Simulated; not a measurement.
# Li8Br4Cl4, a composed functional: a self-consistent calculation at fixed positions

Program: an electronic-structure code (development build), plane waves with its own PAW datasets. The cell is a known structure type with other elements put in, at an estimated volume, with no exact symmetry. It was generated, and needn't be a real material.

## Input

Lengths are in Å, energies in eV and positions fractional. Keys for the starting density, mixing and convergence are left out.

```yaml
crystal:
  lattice:
    - [7.16723861, -0.09822642, -0.07317724]
    - [-0.11436321, 7.76067286, 0.07068834]
    - [-0.07851546, 0.06513387, 7.20141442]
  atoms:
    - { symbol: Li, position: [0.356656, 0.366513, 0.043166] }
    - { symbol: Li, position: [0.175824, 0.117346, 0.615084] }
    - { symbol: Li, position: [0.121038, 0.646289, 0.558319] }
    - { symbol: Li, position: [0.320227, 0.880501, 0.11021] }
    - { symbol: Li, position: [0.86454, 0.180164, 0.967934] }
    - { symbol: Li, position: [0.689452, 0.387569, 0.400709] }
    - { symbol: Li, position: [0.632706, 0.864031, 0.469893] }
    - { symbol: Li, position: [0.793045, 0.587038, 0.884342] }
    - { symbol: Br, position: [0.193925, 0.641709, 0.908653] }
    - { symbol: Br, position: [0.261771, 0.376886, 0.381815] }
    - { symbol: Br, position: [0.735007, 0.895939, 0.087728] }
    - { symbol: Br, position: [0.784799, 0.127449, 0.581409] }
    - { symbol: Cl, position: [0.203379, 0.116907, 0.933646] }
    - { symbol: Cl, position: [0.292164, 0.872797, 0.433855] }
    - { symbol: Cl, position: [0.706688, 0.376857, 0.064422] }
    - { symbol: Cl, position: [0.774763, 0.60947, 0.569108] }
kpoints:
  mp_grid: { grid: [3, 3, 3], shift: [0.0, 0.0, 0.5] }
magnetization:
  spin_polarized: false
scf:
  occupations: { method: fermi_dirac, width: 0.0901 }
  lower_state_search: "off"
hamiltonian:
  pseudopotentials: { kind: paw }
  xc:
    exchange: { pbe: { weight: 1.0, kappa: 1.176, mu: 0.2015 } }
    correlation: { pbe: { weight: 1.0, beta: 0.0686 } }
basis:
  ecutwfc: 420
```

## Result

- Free energy: -17079.6322 eV per cell, -1067.4770 eV per atom (its zero depends on the PAW datasets)
- Energy extrapolated to zero smearing: -17079.6322 eV per cell
- Valence electrons: 80
- k-points at the start of the run: 14
- Spin: not polarised

Electrons near each atom are the smooth valence density's integral over a sphere (radii in Å: Li 1.40, Br 1.40, Cl 1.28). The spheres may overlap, only waves up to 11 Å⁻¹ are summed, and the values aren't ionic charges.

| Atom | Electrons |
|---|---|
| Li 1 | 2.69 |
| Li 2 | 2.63 |
| Li 3 | 2.70 |
| Li 4 | 2.69 |
| Li 5 | 2.97 |
| Li 6 | 2.81 |
| Li 7 | 2.72 |
| Li 8 | 2.87 |
| Br 9 | 6.14 |
| Br 10 | 6.12 |
| Br 11 | 6.10 |
| Br 12 | 6.15 |
| Cl 13 | 6.29 |
| Cl 14 | 6.28 |
| Cl 15 | 6.34 |
| Cl 16 | 6.31 |

Long-wave Fourier components of the smooth valence density, as its integral over the cell times exp(-iG·r), in electrons:

| h k l | d, Å | Re | Im |
|---|---|---|---|
| 0 1 0 | 7.758 | -0.20 | -0.86 |
| 0 0 1 | 7.199 | 0.56 | -0.37 |
| 1 0 0 | 7.164 | 1.90 | 0.68 |
| 1 -1 0 | 5.338 | -1.87 | -3.09 |
| 0 1 1 | 5.324 | -0.96 | -4.55 |
| 0 1 -1 | 5.231 | 1.26 | -4.15 |
| 1 1 0 | 5.191 | 1.55 | -4.32 |
| 1 0 -1 | 5.132 | 1.78 | -8.67 |
| 1 0 1 | 5.026 | -0.21 | 7.29 |
| 1 -1 -1 | 4.346 | 0.47 | -1.05 |
| 1 -1 1 | 4.232 | 4.38 | -0.84 |
| 1 1 -1 | 4.217 | 1.18 | 1.52 |
| 1 1 1 | 4.204 | 4.58 | 0.97 |
| 0 2 0 | 3.879 | 0.85 | 0.74 |

This state isn't known to be the ground state.
